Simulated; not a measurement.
# Y2Ir4, a composed functional: a self-consistent calculation at fixed positions

Program: an electronic-structure code (development build), plane waves with its own PAW datasets. The cell is strained, with displaced atoms. It was generated, and needn't be a real material.

## Input

Lengths are in Å, energies in eV and positions fractional. Keys for the starting density, mixing and convergence are left out.

```yaml
crystal:
  lattice:
    - [0.109182, 3.774889, 3.740975]
    - [3.815165, 0.112587, 3.73757]
    - [4.0429, 3.99922, -0.115149]
  atoms:
    - { symbol: "Y", position: [0.998913, 0.990918, 0.99939] }
    - { symbol: "Y", position: [0.251416, 0.249583, 0.243084] }
    - { symbol: Ir, position: [0.634714, 0.611291, 0.638531] }
    - { symbol: Ir, position: [0.13223, 0.610607, 0.630874] }
    - { symbol: Ir, position: [0.6266, 0.613423, 0.12995] }
    - { symbol: Ir, position: [0.624308, 0.125299, 0.621417] }
kpoints:
  mp_grid: { grid: [3, 3, 2], shift: [0, 0, 0] }
magnetization:
  spin_polarized: false
scf:
  occupations: { method: fermi_dirac, width: 0.0256 }
hamiltonian:
  pseudopotentials: { kind: paw }
  xc:
    exchange: pbe
    correlation: pbe
    exx: { coeff: 0.115, omega: 0.246 }
basis:
  ecutwfc: 420
```

## Result

The hybrid ran on the mesh above. Its free energy and density were then corrected to a 4×4×4 mesh, by adding the change that a PBE run showed between the two meshes.

- Free energy: -55448.2608 eV per cell, -9241.3768 eV per atom (its zero depends on the PAW datasets)
- Valence electrons: 90
- k-points at the start of the run: 10
- Spin: not polarised

Electrons near each atom are the smooth valence density's integral over a sphere (radii in Å: Y 1.40, Ir 1.40). The spheres may overlap, only waves up to 11 Å⁻¹ are summed, and the values aren't ionic charges.

| Atom | Electrons |
|---|---|
| Y 1 | 8.89 |
| Y 2 | 8.89 |
| Ir 3 | 16.06 |
| Ir 4 | 16.10 |
| Ir 5 | 16.01 |
| Ir 6 | 16.10 |

Long-wave Fourier components of the smooth valence density, as its integral over the cell times exp(-iG·r), in electrons:

| h k l | d, Å | Re | Im |
|---|---|---|---|
| 0 0 1 | 4.642 | -10.3 | 12.0 |
| 1 1 1 | 4.460 | -10.3 | -11.9 |
| 1 0 0 | 4.297 | -10.9 | 11.3 |
| 0 1 0 | 4.293 | -13.2 | 9.06 |
| 0 1 1 | 3.862 | -0.10 | 0.12 |
| 1 0 1 | 3.819 | 0.05 | -0.06 |
| 1 1 0 | 3.794 | 0.49 | 0.42 |
| 1 1 2 | 2.841 | 9.66 | 2.30 |
| 1 0 -1 | 2.747 | 9.19 | -0.29 |
| 0 1 -1 | 2.729 | 8.96 | 2.01 |
| 1 2 1 | 2.668 | 8.72 | 2.08 |
| 2 1 1 | 2.656 | 8.85 | 2.30 |
| 1 -1 0 | 2.605 | 8.51 | -1.11 |
| 0 1 2 | 2.407 | 14.9 | 14.5 |

This state isn't known to be the ground state.
